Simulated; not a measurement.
# NaGdO2, B3LYP: a self-consistent calculation at fixed positions

Program: an electronic-structure code (development build), plane waves with its own PAW datasets. The cell is a known structure type with other elements put in, at an estimated volume. It was generated, and needn't be a real material.

## Input

Lengths are in Å, energies in eV and positions fractional. Keys for the starting density, mixing and convergence are left out.

```yaml
crystal:
  lattice:
    - [3.351027, 0.0, 0.0]
    - [-1.675514, 2.902078, 0.0]
    - [0.0, -1.934715, 5.74028]
  atoms:
    - { symbol: Na, position: [0.5, 0.0, 0.5] }
    - { symbol: Gd, position: [0.0, 0.0, 0.0], spin: 7.0 }
    - { symbol: O, position: [0.262, 0.524, 0.786] }
    - { symbol: O, position: [0.738, 0.476, 0.214] }
kpoints:
  mp_grid: { grid: [4, 4, 2], shift: [0, 0, 0] }
magnetization:
  spin_polarized: true
scf:
  occupations: { method: fermi_dirac, width: 0.0314 }
hamiltonian:
  pseudopotentials: { kind: paw }
  xc: b3lyp
basis:
  ecutwfc: 420
```

## Result

The hybrid ran on the mesh above. Its free energy and density were then corrected to a 6×6×3 mesh, by adding the change that a BLYP run showed between the two meshes.

- Free energy: -11981.3815 eV per cell, -2995.3454 eV per atom (its zero depends on the PAW datasets)
- Valence electrons: 39
- k-points at the start of the run: 14
- Spin: collinear
- Total spin moment of the cell: about 7.0 μB

Electrons near each atom are the smooth valence density's integral over a sphere (radii in Å: Na 1.40, Gd 1.40, O 0.95). The spheres may overlap, only waves up to 11 Å⁻¹ are summed, and the values aren't ionic charges. The spin moments are the program's own, from other spheres that don't overlap.

| Atom | Electrons | Spin moment, μB |
|---|---|---|
| Na 1 | 8.32 | 0.00 |
| Gd 2 | 15.94 | 6.84 |
| O 3 | 5.74 | -0.01 |
| O 4 | 5.74 | -0.01 |

Long-wave Fourier components of the smooth valence density, as the integral over the cell of the density times exp(-iG·r), in electrons:

| h k l | d, Å | Re | Im |
|---|---|---|---|
| 0 0 1 | 5.740 | 9.48 | 0.00 |
| 0 0 2 | 2.870 | 8.56 | 0.00 |
| 1 0 0 | 2.862 | 2.79 | 0.00 |
| 0 1 -1 | 2.862 | 2.79 | 0.00 |
| 1 -1 0 | 2.862 | 2.79 | 0.00 |
| 1 0 -1 | 2.750 | 7.51 | 0.00 |
| 0 1 0 | 2.750 | 7.51 | 0.00 |
| 1 -1 1 | 2.750 | 7.51 | 0.00 |
| 0 1 -2 | 2.406 | 21.8 | 0.00 |
| 1 0 1 | 2.406 | 21.8 | 0.00 |
| 1 -1 -1 | 2.406 | 21.8 | 0.00 |
| 1 0 -2 | 2.219 | -0.73 | 0.00 |
| 0 1 1 | 2.219 | -0.73 | 0.00 |
| 1 -1 2 | 2.219 | -0.73 | 0.00 |

This state isn't known to be the ground state. The atoms' spin moments are those before the correction to the finer mesh.
